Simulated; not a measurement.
# SbCu2Li2O6, a composed functional +U: a self-consistent calculation at fixed positions

Program: an electronic-structure code (development build), plane waves with its own PAW datasets. The cell is a known structure type with other elements put in, at an estimated volume. It was generated, and needn't be a real material.

## Input

Lengths are in Å, energies in eV and positions fractional. Keys for the starting density, mixing and convergence are left out.

```yaml
crystal:
  lattice:
    - [2.69920193, 4.1037946, 0.0]
    - [2.69920193, -4.1037946, 0.0]
    - [2.26173039, 0.0, -5.14261303]
  atoms:
    - { symbol: Sb, position: [0.0, 0.0, 0.0] }
    - { symbol: Cu, position: [0.66475, 0.33525, 0.0], spin: 1.0 }
    - { symbol: Cu, position: [0.33525, 0.66475, 0.0], spin: -1.0 }
    - { symbol: Li, position: [0.18392, 0.81608, 0.5] }
    - { symbol: Li, position: [0.81608, 0.18392, 0.5] }
    - { symbol: O, position: [0.3568, 0.0304, 0.7879] }
    - { symbol: O, position: [0.9696, 0.6432, 0.2121] }
    - { symbol: O, position: [0.6432, 0.9696, 0.2121] }
    - { symbol: O, position: [0.0304, 0.3568, 0.7879] }
    - { symbol: O, position: [0.7574, 0.7574, 0.836] }
    - { symbol: O, position: [0.2426, 0.2426, 0.164] }
  symmetry: { detect: false, time_reversal: true }
kpoints:
  mp_grid: { grid: [4, 4, 4], shift: [0.0, 0.0, 0.5] }
magnetization:
  spin_polarized: true
scf:
  occupations: { method: fermi_dirac, width: 0.045 }
  lower_state_search: "off"
hamiltonian:
  pseudopotentials: { kind: paw }
  xc:
    exchange: { pbe: { weight: 1.0, kappa: 0.884, mu: 0.2405 } }
    correlation: { pbe: 1.0 }
  hubbard:
    projectors: all-electron-ortho-atomic
    sites: [{ species: Cu, l: d, u_eff: 2.63 }]
basis:
  ecutwfc: 420
```

## Result

- Free energy: -23594.8630 eV per cell, -2144.9875 eV per atom (its zero depends on the PAW datasets)
- Energy extrapolated to zero smearing: -23594.8596 eV per cell
- Valence electrons: 95
- k-points at the start of the run: 32
- Spin: collinear
- Total spin moment of the cell: about -1.0 μB

Electrons near each atom are the smooth valence density's integral over a sphere (radii in Å: Sb 1.40, Cu 1.40, Li 1.40, O 0.95). The spheres may overlap, only waves up to 11 Å⁻¹ are summed, and the values aren't ionic charges. The spin moments are the program's own, from other spheres that don't overlap.

| Atom | Electrons | Spin moment, μB |
|---|---|---|
| Sb 1 | 15.64 | 0.00 |
| Cu 2 | 19.69 | -0.36 |
| Cu 3 | 19.69 | -0.36 |
| Li 4 | 2.81 | 0.00 |
| Li 5 | 2.81 | 0.00 |
| O 6 | 5.84 | -0.02 |
| O 7 | 5.84 | -0.02 |
| O 8 | 5.84 | -0.02 |
| O 9 | 5.84 | -0.02 |
| O 10 | 5.84 | -0.07 |
| O 11 | 5.84 | -0.07 |

Long-wave Fourier components of the smooth valence density, as its integral over the cell times exp(-iG·r), in electrons:

| h k l | d, Å | Re | Im |
|---|---|---|---|
| 0 0 1 | 5.143 | 52.0 | 0.00 |
| 1 0 0 | 4.234 | 0.31 | 0.00 |
| 0 1 0 | 4.234 | 0.31 | 0.00 |
| 1 -1 0 | 4.104 | -6.92 | 0.00 |
| 0 1 1 | 4.019 | -5.34 | 0.00 |
| 1 0 1 | 4.019 | -5.34 | 0.00 |
| 1 -1 -1 | 3.208 | 0.30 | 0.00 |
| 1 -1 1 | 3.208 | 0.30 | 0.00 |
| 0 1 -1 | 2.825 | -7.25 | 0.00 |
| 1 0 -1 | 2.825 | -7.25 | 0.00 |
| 1 1 1 | 2.689 | 34.5 | 0.00 |
| 0 1 2 | 2.638 | -10.9 | 0.00 |
| 1 0 2 | 2.638 | -10.9 | 0.00 |
| 0 0 2 | 2.571 | 19.8 | 0.00 |

This state isn't known to be the ground state.
